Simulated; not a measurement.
# P2Rb6, PBE: a self-consistent calculation at fixed positions

Program: an electronic-structure code (development build), plane waves with its own PAW datasets. The cell is a slab in vacuum. It was generated, and needn't be a real material.

## Input

Lengths are in Å, energies in eV and positions fractional. Keys for the starting density, mixing and convergence are left out.

```yaml
crystal:
  lattice:
    - [6.03387, 0.0, 0.0]
    - [0.000103, 10.697727, 0.0]
    - [0.0, 0.0, 15.991297]
  atoms:
    - { symbol: P, position: [0.090477, 0.255075, 0.273329] }
    - { symbol: P, position: [0.591108, 0.746851, 0.157802] }
    - { symbol: Rb, position: [0.093515, 0.247594, 0.05395] }
    - { symbol: Rb, position: [0.096439, 0.752054, 0.060864] }
    - { symbol: Rb, position: [0.07439, 0.580539, 0.271673] }
    - { symbol: Rb, position: [0.577179, 0.075944, 0.160043] }
    - { symbol: Rb, position: [0.093273, 0.917241, 0.269466] }
    - { symbol: Rb, position: [0.584754, 0.407016, 0.163749] }
kpoints:
  mp_grid: { grid: [3, 2, 1], shift: [0.5, 0.5, 0.0] }
magnetization:
  spin_polarized: false
scf:
  occupations: { method: fermi_dirac }
  lower_state_search: "off"
hamiltonian:
  pseudopotentials: { kind: paw }
  xc: pbe
basis:
  ecutwfc: 420
```

## Result

- Free energy: -21114.1378 eV per cell, -2639.2672 eV per atom (its zero depends on the PAW datasets)
- Energy extrapolated to zero smearing: -21114.0268 eV per cell
- Valence electrons: 64
- k-points at the start of the run: 3
- Spin: not polarised

Electrons near each atom are the smooth valence density's integral over a sphere (radii in Å: P 1.39, Rb 1.40). The spheres may overlap, only waves up to 11 Å⁻¹ are summed, and the values aren't ionic charges.

| Atom | Electrons |
|---|---|
| P 1 | 4.03 |
| P 2 | 4.09 |
| Rb 3 | 7.45 |
| Rb 4 | 7.46 |
| Rb 5 | 7.45 |
| Rb 6 | 7.46 |
| Rb 7 | 7.45 |
| Rb 8 | 7.45 |

Long-wave Fourier components of the smooth valence density, as its integral over the cell times exp(-iG·r), in electrons:

| h k l | d, Å | Re | Im |
|---|---|---|---|
| 0 0 1 | 15.991 | 25.0 | -47.2 |
| 0 1 0 | 10.698 | 0.36 | -0.35 |
| 0 1 1 | 8.892 | 1.10 | -1.85 |
| 0 1 -1 | 8.892 | 0.19 | -1.69 |
| 0 0 2 | 7.996 | -16.8 | -23.3 |
| 0 1 2 | 6.404 | -1.98 | -2.32 |
| 0 1 -2 | 6.404 | 2.81 | -0.82 |
| 1 0 0 | 6.034 | 11.2 | -7.93 |
| 1 0 1 | 5.645 | -3.83 | -7.23 |
| 1 0 -1 | 5.645 | 4.46 | 4.81 |
| 0 2 0 | 5.349 | -8.16 | 0.84 |
| 0 0 3 | 5.330 | -4.44 | 2.38 |
| 1 1 0 | 5.255 | 1.59 | 3.90 |
| 1 -1 0 | 5.255 | -3.00 | -5.31 |

This state isn't known to be the ground state.
